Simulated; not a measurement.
# Sr2Au4S4, a composed functional: a self-consistent calculation at fixed positions

Program: an electronic-structure code (development build), plane waves with its own PAW datasets. The cell is a known structure type with other elements put in, then strained and with its atoms displaced. It was generated, and needn't be a real material.

## Input

Lengths are in Å, energies in eV and positions fractional. Keys for the starting density, mixing and convergence are left out.

```yaml
crystal:
  lattice:
    - [0.027571, 6.170734, -0.037756]
    - [6.183053, 0.027571, 0.044585]
    - [3.0607, 3.136932, -6.19023]
  atoms:
    - { symbol: Sr, position: [0.372285, 0.63376, 0.778986] }
    - { symbol: Sr, position: [0.608031, 0.382431, 0.226616] }
    - { symbol: Au, position: [0.965588, 0.530383, 0.47697] }
    - { symbol: Au, position: [0.531631, 0.964703, 0.01373] }
    - { symbol: Au, position: [0.032881, 0.999277, 0.488236] }
    - { symbol: Au, position: [0.033592, 0.035494, 0.958073] }
    - { symbol: S, position: [0.085873, 0.36367, 0.279854] }
    - { symbol: S, position: [0.377157, 0.172748, 0.72438] }
    - { symbol: S, position: [0.811715, 0.543258, 0.793572] }
    - { symbol: S, position: [0.626712, 0.891015, 0.234613] }
kpoints:
  mp_grid: { grid: [2, 2, 2], shift: [0, 0, 0] }
magnetization:
  spin_polarized: false
scf:
  occupations: { method: fermi_dirac }
hamiltonian:
  pseudopotentials: { kind: paw }
  xc:
    exchange: pbe
    correlation: pbe
    exx: { coeff: 0.176, omega: 0.137 }
basis:
  ecutwfc: 420
```

## Result

The hybrid ran on the mesh above. Its free energy and density were then corrected to a 4×3×3 mesh, by adding the change that a PBE run showed between the two meshes.

- Free energy: -63311.7827 eV per cell, -6331.1783 eV per atom (its zero depends on the PAW datasets)
- Valence electrons: 120
- k-points at the start of the run: 8
- Spin: not polarised

Electrons near each atom are the smooth valence density's integral over a sphere (radii in Å: Sr 1.40, Au 1.40, S 1.32). The spheres may overlap, only waves up to 11 Å⁻¹ are summed, and the values aren't ionic charges.

| Atom | Electrons |
|---|---|
| Sr 1 | 7.99 |
| Sr 2 | 8.03 |
| Au 3 | 18.33 |
| Au 4 | 18.36 |
| Au 5 | 18.00 |
| Au 6 | 18.27 |
| S 7 | 6.17 |
| S 8 | 5.87 |
| S 9 | 5.56 |
| S 10 | 6.35 |

Long-wave Fourier components of the smooth valence density, as its integral over the cell times exp(-iG·r), in electrons:

| h k l | d, Å | Re | Im |
|---|---|---|---|
| 0 0 1 | 6.193 | 2.28 | -0.93 |
| 0 1 0 | 5.564 | 19.8 | 0.10 |
| 1 0 1 | 5.550 | -22.7 | 2.40 |
| 0 1 1 | 5.500 | 22.0 | 0.84 |
| 1 0 0 | 5.496 | 19.9 | 1.35 |
| 1 1 1 | 4.387 | 3.88 | 3.58 |
| 1 -1 0 | 4.348 | 2.43 | -2.65 |
| 1 -1 1 | 3.590 | 1.52 | 18.8 |
| 1 1 0 | 3.583 | -2.31 | -11.3 |
| 1 1 2 | 3.577 | 3.82 | -0.09 |
| 1 -1 -1 | 3.527 | -1.90 | 7.42 |
| 0 1 -1 | 3.457 | 27.3 | -2.34 |
| 1 0 2 | 3.451 | 34.0 | 16.4 |
| 1 0 -1 | 3.412 | -34.9 | 0.80 |

This state isn't known to be the ground state.
